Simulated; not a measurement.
# Si8Ce4Mn4, a composed functional: a self-consistent calculation at fixed positions

Program: an electronic-structure code (development build), plane waves with its own PAW datasets. The cell is a slab in vacuum. It was generated, and needn't be a real material.

## Input

Lengths are in Å, energies in eV and positions fractional. Keys for the starting density, mixing and convergence are left out.

```yaml
crystal:
  lattice:
    - [9.101252, 0.0, 0.0]
    - [0.29328, 4.063237, 0.0]
    - [0.0, 0.0, 17.329656]
  atoms:
    - { symbol: Si, position: [0.161617, 0.728979, 0.207219] }
    - { symbol: Si, position: [0.250826, 0.689521, 0.440883] }
    - { symbol: Si, position: [0.019213, 0.213874, 0.221076] }
    - { symbol: Si, position: [0.129332, 0.168885, 0.459592] }
    - { symbol: Ce, position: [0.851779, 0.750481, 0.117386] }
    - { symbol: Ce, position: [0.939365, 0.722479, 0.346117] }
    - { symbol: Ce, position: [0.22224, 0.242992, 0.07104] }
    - { symbol: Ce, position: [0.342752, 0.222994, 0.309452] }
    - { symbol: Si, position: [0.411018, 0.717212, 0.168519] }
    - { symbol: Si, position: [0.523964, 0.669097, 0.405281] }
    - { symbol: Si, position: [0.667079, 0.221079, 0.022079] }
    - { symbol: Si, position: [0.759428, 0.24481, 0.248285] }
    - { symbol: Mn, position: [0.509421, 0.721317, 0.030092] }
    - { symbol: Mn, position: [0.606811, 0.695905, 0.264422] }
    - { symbol: Mn, position: [0.564694, 0.212956, 0.15181] }
    - { symbol: Mn, position: [0.655141, 0.20641, 0.394151] }
kpoints:
  mp_grid: { grid: [2, 5, 1], shift: [0.0, 0.0, 0.0] }
magnetization:
  spin_polarized: false
scf:
  occupations: { method: fermi_dirac }
  lower_state_search: standard
hamiltonian:
  pseudopotentials: { kind: paw }
  xc: { exchange: r2scan, correlation: pbe }
basis:
  ecutwfc: 500
```

## Result

- Free energy: -47076.4787 eV per cell, -2942.2799 eV per atom (its zero depends on the PAW datasets)
- Energy extrapolated to zero smearing: -47075.8980 eV per cell
- Valence electrons: 140
- k-points at the start of the run: 6
- Spin: not polarised

Electrons near each atom are the smooth valence density's integral over a sphere (radii in Å: Si 1.40, Ce 1.40, Mn 1.40). The spheres may overlap, only waves up to 11 Å⁻¹ are summed, and the values aren't ionic charges.

| Atom | Electrons |
|---|---|
| Si 1 | 3.58 |
| Si 2 | 3.39 |
| Si 3 | 3.59 |
| Si 4 | 3.27 |
| Ce 5 | 9.26 |
| Ce 6 | 9.25 |
| Ce 7 | 9.25 |
| Ce 8 | 9.27 |
| Si 9 | 3.60 |
| Si 10 | 3.51 |
| Si 11 | 3.28 |
| Si 12 | 3.64 |
| Mn 13 | 14.22 |
| Mn 14 | 14.58 |
| Mn 15 | 14.55 |
| Mn 16 | 14.38 |

Long-wave Fourier components of the smooth valence density, as the integral over the cell of the density times exp(-iG·r), in electrons:

| h k l | d, Å | Re | Im |
|---|---|---|---|
| 0 0 1 | 17.330 | 15.2 | -91.7 |
| 1 0 0 | 9.078 | -35.0 | 16.3 |
| 0 0 2 | 8.665 | -7.48 | -3.93 |
| 1 0 1 | 8.041 | 1.61 | 19.1 |
| 1 0 -1 | 8.041 | -27.4 | -22.1 |
| 1 0 2 | 6.268 | -5.62 | -4.06 |
| 1 0 -2 | 6.268 | 2.68 | -12.5 |
| 0 0 3 | 5.777 | 14.2 | -25.3 |
| 1 0 3 | 4.873 | -5.92 | 4.25 |
| 1 0 -3 | 4.873 | -9.29 | -2.10 |
| 2 0 0 | 4.539 | 11.3 | -23.2 |
| 2 0 1 | 4.391 | -4.26 | -4.22 |
| 2 0 -1 | 4.391 | 25.0 | 9.11 |
| 0 0 4 | 4.332 | -8.58 | -10.5 |

This state isn't known to be the ground state. Spin polarisation was switched off, and a magnetic state may lie much lower.
